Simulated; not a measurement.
# Mo2Co6, PBE: a self-consistent calculation at fixed positions

Program: an electronic-structure code (development build), plane waves with its own PAW datasets. The cell is strained, with displaced atoms. It was generated, and needn't be a real material.

## Input

Lengths are in Å, energies in eV and positions fractional. Keys for the starting density, mixing and convergence are left out.

```yaml
crystal:
  lattice:
    - [5.399163, 0.08539, 0.087535]
    - [-2.625631, 4.568586, 0.016818]
    - [0.070249, 0.056143, 4.06729]
  atoms:
    - { symbol: Mo, position: [0.337331, 0.690856, 0.253338] }
    - { symbol: Mo, position: [0.67629, 0.316295, 0.723744] }
    - { symbol: Co, position: [0.844105, 0.665687, 0.26507] }
    - { symbol: Co, position: [0.220888, 0.857269, 0.731515] }
    - { symbol: Co, position: [0.333255, 0.18402, 0.264233] }
    - { symbol: Co, position: [0.125639, 0.298587, 0.791199] }
    - { symbol: Co, position: [0.827007, 0.140367, 0.300909] }
    - { symbol: Co, position: [0.664136, 0.875178, 0.724737] }
kpoints:
  mp_grid: { grid: [4, 4, 5], shift: [0.0, 0.5, 0.0] }
magnetization:
  spin_polarized: false
scf:
  occupations: { method: fermi_dirac }
  lower_state_search: "off"
hamiltonian:
  pseudopotentials: { kind: paw }
  xc: pbe
basis:
  ecutwfc: 420
```

## Result

- Free energy: -40666.9376 eV per cell, -5083.3672 eV per atom (its zero depends on the PAW datasets)
- Energy extrapolated to zero smearing: -40666.7715 eV per cell
- Valence electrons: 130
- k-points at the start of the run: 40
- Spin: not polarised

Electrons near each atom are the smooth valence density's integral over a sphere (radii in Å: Mo 1.40, Co 1.39). The spheres may overlap, only waves up to 11 Å⁻¹ are summed, and the values aren't ionic charges.

| Atom | Electrons |
|---|---|
| Mo 1 | 12.82 |
| Mo 2 | 12.90 |
| Co 3 | 16.82 |
| Co 4 | 17.14 |
| Co 5 | 16.94 |
| Co 6 | 16.90 |
| Co 7 | 17.38 |
| Co 8 | 17.38 |

Long-wave Fourier components of the smooth valence density, as its integral over the cell times exp(-iG·r), in electrons:

| h k l | d, Å | Re | Im |
|---|---|---|---|
| 1 0 0 | 4.721 | 2.91 | 0.65 |
| 0 1 0 | 4.608 | 15.0 | -4.13 |
| 1 -1 0 | 4.594 | -3.02 | 4.93 |
| 0 0 1 | 4.065 | -9.26 | -0.04 |
| 1 0 1 | 3.146 | 8.75 | -8.54 |
| 0 1 1 | 3.089 | -7.75 | 4.94 |
| 1 -1 1 | 3.067 | -8.60 | -6.84 |
| 1 -1 -1 | 3.022 | 15.2 | 9.23 |
| 1 0 -1 | 3.018 | -5.34 | -5.94 |
| 0 1 -1 | 3.010 | -2.37 | -8.00 |
| 1 1 0 | 2.706 | -10.1 | -4.60 |
| 2 -1 0 | 2.697 | -8.73 | 3.22 |
| 1 -2 0 | 2.635 | -12.0 | 15.5 |
| 2 0 0 | 2.360 | -37.1 | 4.63 |

This state isn't known to be the ground state.
